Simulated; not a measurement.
# K2AgAuBr6, r2SCAN: a self-consistent calculation at fixed positions

Program: an electronic-structure code (development build), plane waves with its own PAW datasets. The cell is a known structure type with other elements put in, at an estimated volume. It was generated, and needn't be a real material.

## Input

Lengths are in Å, energies in eV and positions fractional. Keys for the starting density, mixing and convergence are left out.

```yaml
crystal:
  lattice:
    - [0.0, 5.378315, 5.378315]
    - [5.378315, 0.0, 5.378315]
    - [5.378315, 5.378315, 0.0]
  atoms:
    - { symbol: K, position: [0.25, 0.25, 0.25] }
    - { symbol: K, position: [0.75, 0.75, 0.75] }
    - { symbol: Ag, position: [0.5, 0.5, 0.5] }
    - { symbol: Au, position: [0.0, 0.0, 0.0] }
    - { symbol: Br, position: [0.76, 0.24, 0.24] }
    - { symbol: Br, position: [0.24, 0.76, 0.24] }
    - { symbol: Br, position: [0.24, 0.76, 0.76] }
    - { symbol: Br, position: [0.76, 0.24, 0.76] }
    - { symbol: Br, position: [0.24, 0.24, 0.76] }
    - { symbol: Br, position: [0.76, 0.76, 0.24] }
kpoints:
  mp_grid: { grid: [3, 3, 3], shift: [0.0, 0.0, 0.0] }
magnetization:
  spin_polarized: false
scf:
  occupations: { method: fermi_dirac }
  lower_state_search: "off"
hamiltonian:
  pseudopotentials: { kind: paw }
  xc: r2scan
basis:
  ecutwfc: 500
```

## Result

- Free energy: -40618.9787 eV per cell, -4061.8979 eV per atom (its zero depends on the PAW datasets)
- Energy extrapolated to zero smearing: -40618.9127 eV per cell
- Valence electrons: 98
- k-points at the start of the run: 4
- Spin: not polarised

Electrons near each atom are the smooth valence density's integral over a sphere (radii in Å: K 1.40, Ag 1.40, Au 1.40, Br 1.40). The spheres may overlap, only waves up to 11 Å⁻¹ are summed, and the values aren't ionic charges.

| Atom | Electrons |
|---|---|
| K 1 | 7.77 |
| K 2 | 7.77 |
| Ag 3 | 17.87 |
| Au 4 | 17.84 |
| Br 5 | 6.10 |
| Br 6 | 6.10 |
| Br 7 | 6.10 |
| Br 8 | 6.10 |
| Br 9 | 6.10 |
| Br 10 | 6.10 |

Long-wave Fourier components of the smooth valence density, as its integral over the cell times exp(-iG·r), in electrons:

| h k l | d, Å | Re | Im |
|---|---|---|---|
| 0 0 1 | 6.210 | 1.83 | 0.00 |
| 0 1 0 | 6.210 | 1.83 | 0.00 |
| 1 0 0 | 6.210 | 1.83 | 0.00 |
| 1 1 1 | 6.210 | 1.83 | 0.00 |
| 0 1 1 | 5.378 | 29.0 | 0.00 |
| 1 0 1 | 5.378 | 29.0 | 0.00 |
| 1 1 0 | 5.378 | 29.0 | 0.00 |
| 0 1 -1 | 3.803 | 32.1 | 0.00 |
| 1 0 -1 | 3.803 | 32.1 | 0.00 |
| 1 1 2 | 3.803 | 32.1 | 0.00 |
| 1 -1 0 | 3.803 | 32.1 | 0.00 |
| 1 2 1 | 3.803 | 32.1 | 0.00 |
| 2 1 1 | 3.803 | 32.1 | 0.00 |
| 0 1 2 | 3.243 | -1.29 | 0.00 |

This state isn't known to be the ground state.
